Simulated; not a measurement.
# Fe4As4O12, PBE +U: a self-consistent calculation at fixed positions

Program: an electronic-structure code (development build), plane waves with its own PAW datasets. The cell is a known structure type with other elements put in, at an estimated volume. It was generated, and needn't be a real material.

## Input

Lengths are in Å, energies in eV and positions fractional. Keys for the starting density, mixing and convergence are left out.

```yaml
crystal:
  lattice:
    - [5.16689696, 0.0, 0.0]
    - [-2.58344848, 4.47466435, 0.0]
    - [0.0, -5.96621103, 11.12789419]
  atoms:
    - { symbol: Fe, position: [0.0, 0.0, 0.0] }
    - { symbol: Fe, position: [0.0, 0.0, 0.5] }
    - { symbol: Fe, position: [0.5, 0.0, 0.25] }
    - { symbol: Fe, position: [0.5, 0.0, 0.75] }
    - { symbol: As, position: [0.25, 0.5, 0.375] }
    - { symbol: As, position: [0.25, 0.5, 0.875] }
    - { symbol: As, position: [0.75, 0.5, 0.125] }
    - { symbol: As, position: [0.75, 0.5, 0.625] }
    - { symbol: O, position: [0.528, 0.5, 0.375] }
    - { symbol: O, position: [0.528, 0.5, 0.875] }
    - { symbol: O, position: [0.25, 0.778, 0.375] }
    - { symbol: O, position: [0.25, 0.778, 0.875] }
    - { symbol: O, position: [0.972, 0.222, 0.375] }
    - { symbol: O, position: [0.972, 0.222, 0.875] }
    - { symbol: O, position: [0.472, 0.5, 0.125] }
    - { symbol: O, position: [0.472, 0.5, 0.625] }
    - { symbol: O, position: [0.75, 0.222, 0.125] }
    - { symbol: O, position: [0.75, 0.222, 0.625] }
    - { symbol: O, position: [0.028, 0.778, 0.125] }
    - { symbol: O, position: [0.028, 0.778, 0.625] }
kpoints:
  mp_grid: { grid: [4, 5, 2], shift: [0.0, 0.0, 0.0] }
magnetization:
  spin_polarized: true
scf:
  occupations: { method: fermi_dirac }
hamiltonian:
  pseudopotentials: { kind: paw }
  xc: pbe
  hubbard:
    projectors: all-electron-ortho-atomic
    sites: [{ species: Fe, l: d, u: 7.11, j: 0.57 }]
basis:
  ecutwfc: 420
```

## Result

- Free energy: -44111.9881 eV per cell, -2205.5994 eV per atom (its zero depends on the PAW datasets)
- Energy extrapolated to zero smearing: -44111.9804 eV per cell
- Valence electrons: 196
- k-points at the start of the run: 22
- Spin: collinear
- Total spin moment of the cell: about 12.1 μB

Electrons near each atom are the smooth valence density's integral over a sphere (radii in Å: Fe 1.40, As 1.40, O 0.95). The spheres may overlap, only waves up to 11 Å⁻¹ are summed, and the values aren't ionic charges. The spin moments are the program's own, from other spheres that don't overlap.

| Atom | Electrons | Spin moment, μB |
|---|---|---|
| Fe 1 | 15.14 | 2.71 |
| Fe 2 | 15.14 | 2.71 |
| Fe 3 | 15.14 | 2.71 |
| Fe 4 | 15.14 | 2.71 |
| As 5 | 19.66 | 0.00 |
| As 6 | 19.66 | 0.00 |
| As 7 | 19.66 | 0.00 |
| As 8 | 19.66 | 0.00 |
| O 9 | 6.17 | 0.00 |
| O 10 | 6.17 | 0.00 |
| O 11 | 6.17 | 0.01 |
| O 12 | 6.17 | 0.01 |
| O 13 | 6.17 | 0.01 |
| O 14 | 6.17 | 0.01 |
| O 15 | 6.17 | 0.00 |
| O 16 | 6.17 | 0.00 |
| O 17 | 6.17 | 0.01 |
| O 18 | 6.17 | 0.01 |
| O 19 | 6.17 | 0.01 |
| O 20 | 6.17 | 0.01 |

Long-wave Fourier components of the smooth valence density, as its integral over the cell times exp(-iG·r), in electrons:

| h k l | d, Å | Re | Im |
|---|---|---|---|
| 0 1 0 | 3.944 | -6.48 | 0.00 |
| 1 0 -2 | 3.944 | -6.39 | 0.00 |
| 1 -1 2 | 3.944 | -6.39 | 0.00 |
| 1 0 2 | 3.052 | 98.3 | 0.00 |
| 1 -1 -2 | 3.052 | 98.3 | 0.00 |
| 0 1 -4 | 3.052 | 98.2 | 0.00 |
| 0 0 4 | 2.782 | -45.3 | 0.00 |
| 1 0 -4 | 2.676 | -0.15 | 0.00 |
| 1 -1 4 | 2.676 | 0.15 | 0.00 |
| 2 -1 0 | 2.583 | 56.7 | 0.00 |
| 1 1 -2 | 2.583 | 56.7 | 0.00 |
| 1 -2 2 | 2.583 | 56.7 | 0.00 |
| 1 1 0 | 2.343 | 34.1 | 0.00 |
| 1 -2 0 | 2.343 | -34.1 | 0.00 |

This state isn't known to be the ground state.
